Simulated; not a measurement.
# Zr6Al2Fe, PBE: a self-consistent calculation at fixed positions

Program: an electronic-structure code (development build), plane waves with its own PAW datasets. The cell is strained, with displaced atoms. It was generated, and needn't be a real material.

## Input

Lengths are in Å, energies in eV and positions fractional. Keys for the starting density, mixing and convergence are left out.

```yaml
crystal:
  lattice:
    - [7.76228, 0.020282, -0.020137]
    - [-3.863575, 6.675367, 0.007265]
    - [-0.008543, -0.001374, 3.275725]
  atoms:
    - { symbol: Zr, position: [0.259126, 0.999997, 0.475867] }
    - { symbol: Zr, position: [0.773574, 0.740547, 0.507871] }
    - { symbol: Zr, position: [0.996851, 0.252487, 0.445629] }
    - { symbol: Al, position: [0.348921, 0.664341, 0.485882] }
    - { symbol: Al, position: [0.663351, 0.324738, 0.49156] }
    - { symbol: Fe, position: [0.997831, 0.993499, 0.960164] }
    - { symbol: Zr, position: [0.60225, 0.988765, 0.991224] }
    - { symbol: Zr, position: [0.395976, 0.391748, 0.959294] }
    - { symbol: Zr, position: [0.005397, 0.607741, 0.034902] }
kpoints:
  mp_grid: { grid: [3, 3, 6], shift: [0.0, 0.0, 0.5] }
magnetization:
  spin_polarized: false
scf:
  occupations: { method: fermi_dirac }
  lower_state_search: "off"
hamiltonian:
  pseudopotentials: { kind: paw }
  xc: pbe
basis:
  ecutwfc: 420
```

## Result

- Free energy: -30660.7563 eV per cell, -3406.7507 eV per atom (its zero depends on the PAW datasets)
- Energy extrapolated to zero smearing: -30660.6101 eV per cell
- Valence electrons: 94
- k-points at the start of the run: 27
- Spin: not polarised

Electrons near each atom are the smooth valence density's integral over a sphere (radii in Å: Zr 1.40, Al 1.40, Fe 1.40). The spheres may overlap, only waves up to 11 Å⁻¹ are summed, and the values aren't ionic charges.

| Atom | Electrons |
|---|---|
| Zr 1 | 10.24 |
| Zr 2 | 10.33 |
| Zr 3 | 10.21 |
| Al 4 | 2.35 |
| Al 5 | 2.35 |
| Fe 6 | 16.24 |
| Zr 7 | 10.11 |
| Zr 8 | 10.11 |
| Zr 9 | 10.16 |

Long-wave Fourier components of the smooth valence density, as its integral over the cell times exp(-iG·r), in electrons:

| h k l | d, Å | Re | Im |
|---|---|---|---|
| 1 0 0 | 6.728 | 17.5 | -0.04 |
| 1 -1 0 | 6.698 | 16.2 | -2.08 |
| 0 1 0 | 6.685 | 16.5 | 1.22 |
| 2 -1 0 | 3.881 | -0.83 | -1.13 |
| 1 1 0 | 3.874 | -3.14 | 2.71 |
| 1 -2 0 | 3.856 | -4.11 | 1.25 |
| 2 0 0 | 3.364 | 15.6 | 3.01 |
| 2 -2 0 | 3.349 | 13.6 | -3.49 |
| 0 2 0 | 3.343 | 14.1 | 1.31 |
| 0 0 1 | 3.276 | 10.0 | 0.64 |
| 1 0 -1 | 2.951 | 2.78 | 1.51 |
| 1 -1 -1 | 2.947 | 2.80 | -4.11 |
| 0 1 -1 | 2.942 | 3.92 | -1.59 |
| 0 1 1 | 2.941 | 2.63 | 2.75 |

This state isn't known to be the ground state.
